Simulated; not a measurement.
# Au3Y3In3, a composed functional: a self-consistent calculation at fixed positions

Program: an electronic-structure code (development build), plane waves with its own PAW datasets. The cell is strained, with displaced atoms. It was generated, and needn't be a real material.

## Input

Lengths are in Å, energies in eV and positions fractional. Keys for the starting density, mixing and convergence are left out.

```yaml
crystal:
  lattice:
    - [3.720277, 6.469944, 0.259972]
    - [-4.080335, 6.677823, 0.1237]
    - [0.069226, 0.112528, 4.014438]
  atoms:
    - { symbol: Au, position: [0.317028, 0.339037, 0.014147] }
    - { symbol: Au, position: [0.678358, 0.600265, 0.049487] }
    - { symbol: "Y", position: [0.560645, 0.38564, 0.589131] }
    - { symbol: "Y", position: [0.39988, 0.989397, 0.499545] }
    - { symbol: "Y", position: [0.978591, 0.585943, 0.447701] }
    - { symbol: Au, position: [0.979921, 0.003557, 0.523564] }
    - { symbol: In, position: [0.254886, 0.746069, 0.020052] }
    - { symbol: In, position: [0.711452, 0.061445, 0.998276] }
    - { symbol: In, position: [0.943843, 0.242454, 0.940614] }
kpoints:
  mp_grid: { grid: [3, 3, 5], shift: [0.5, 0.5, 0.0] }
magnetization:
  spin_polarized: false
scf:
  occupations: { method: fermi_dirac }
  lower_state_search: "off"
hamiltonian:
  pseudopotentials: { kind: paw }
  xc: { exchange: r2scan, correlation: pbe }
basis:
  ecutwfc: 500
```

## Result

- Free energy: -67901.4366 eV per cell, -7544.6041 eV per atom (its zero depends on the PAW datasets)
- Energy extrapolated to zero smearing: -67901.3713 eV per cell
- Valence electrons: 129
- k-points at the start of the run: 23
- Spin: not polarised

Electrons near each atom are the smooth valence density's integral over a sphere (radii in Å: Au 1.40, Y 1.40, In 1.40). The spheres may overlap, only waves up to 11 Å⁻¹ are summed, and the values aren't ionic charges.

| Atom | Electrons |
|---|---|
| Au 1 | 18.07 |
| Au 2 | 18.04 |
| Y 3 | 9.06 |
| Y 4 | 8.73 |
| Y 5 | 8.78 |
| Au 6 | 18.15 |
| In 7 | 11.54 |
| In 8 | 11.77 |
| In 9 | 11.79 |

Long-wave Fourier components of the smooth valence density, as its integral over the cell times exp(-iG·r), in electrons:

| h k l | d, Å | Re | Im |
|---|---|---|---|
| 0 1 0 | 6.866 | -0.63 | -9.89 |
| 1 1 0 | 6.559 | 15.2 | 0.64 |
| 1 0 0 | 6.539 | 3.30 | 4.82 |
| 0 0 1 | 4.007 | 21.9 | 0.23 |
| 1 2 0 | 3.906 | 30.5 | 8.54 |
| 1 -1 0 | 3.894 | 15.3 | 0.27 |
| 2 1 0 | 3.725 | 26.1 | 1.03 |
| 1 0 1 | 3.513 | -15.6 | 3.30 |
| 1 1 1 | 3.512 | -5.53 | 6.66 |
| 0 1 -1 | 3.464 | -28.1 | -11.3 |
| 0 1 1 | 3.458 | -10.5 | -0.72 |
| 0 2 0 | 3.433 | 10.0 | -6.84 |
| 1 1 -1 | 3.334 | -3.98 | -9.81 |
| 1 0 -1 | 3.329 | -13.4 | -1.05 |

This state isn't known to be the ground state.
